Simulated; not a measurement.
# As4Pa2, a composed functional: a self-consistent calculation at fixed positions

Program: an electronic-structure code (development build), plane waves with its own PAW datasets. The cell is strained, with displaced atoms. It was generated, and needn't be a real material.

## Input

Lengths are in Å, energies in eV and positions fractional. Keys for the starting density, mixing and convergence are left out.

```yaml
crystal:
  lattice:
    - [3.999614, -0.02028, 0.048201]
    - [-0.02028, 3.994333, 0.026467]
    - [0.098722, 0.054208, 7.980981]
  atoms:
    - { symbol: As, position: [0.022802, 0.486393, 0.319235] }
    - { symbol: As, position: [0.519902, 0.98957, 0.678439] }
    - { symbol: As, position: [0.989097, 0.026953, 0.002264] }
    - { symbol: As, position: [0.496286, 0.474126, 0.990276] }
    - { symbol: Pa, position: [0.972222, 0.502078, 0.731817] }
    - { symbol: Pa, position: [0.492491, 0.994061, 0.25741] }
kpoints:
  mp_grid: { grid: [3, 3, 2], shift: [0, 0, 0] }
magnetization:
  spin_polarized: false
scf:
  occupations: { method: fermi_dirac }
hamiltonian:
  pseudopotentials: { kind: paw }
  xc: { preset: r2scan0, exx: 0.375 }
basis:
  ecutwfc: 500
```

## Result

The hybrid ran on the mesh above. Its free energy and density were then corrected to a 5×5×3 mesh, by adding the change that an r2SCAN run showed between the two meshes.

- Free energy: -46760.4403 eV per cell, -7793.4067 eV per atom (its zero depends on the PAW datasets)
- Valence electrons: 86
- k-points at the start of the run: 10
- Spin: not polarised

Electrons near each atom are the smooth valence density's integral over a sphere (radii in Å: As 1.40, Pa 1.40). The spheres may overlap, only waves up to 11 Å⁻¹ are summed, and the values aren't ionic charges.

| Atom | Electrons |
|---|---|
| As 1 | 14.36 |
| As 2 | 14.38 |
| As 3 | 14.32 |
| As 4 | 14.32 |
| Pa 5 | 9.62 |
| Pa 6 | 9.60 |

Long-wave Fourier components of the smooth valence density, as its integral over the cell times exp(-iG·r), in electrons:

| h k l | d, Å | Re | Im |
|---|---|---|---|
| 0 0 1 | 7.979 | 14.3 | 0.52 |
| 1 0 0 | 3.999 | -0.15 | 1.24 |
| 0 1 0 | 3.994 | -0.01 | -3.78 |
| 0 0 2 | 3.989 | -5.18 | -0.06 |
| 1 0 1 | 3.610 | -4.37 | -8.56 |
| 0 1 1 | 3.591 | -1.06 | 3.81 |
| 0 1 -1 | 3.552 | 1.57 | -11.1 |
| 1 0 -1 | 3.540 | 3.81 | 9.63 |
| 1 0 2 | 2.859 | 2.25 | 12.6 |
| 0 1 2 | 2.842 | 1.50 | -18.7 |
| 1 -1 0 | 2.841 | -7.95 | 4.19 |
| 1 1 0 | 2.811 | -8.00 | 0.97 |
| 0 1 -2 | 2.804 | -1.09 | 12.1 |
| 1 0 -2 | 2.790 | -2.25 | -12.2 |

This state isn't known to be the ground state.
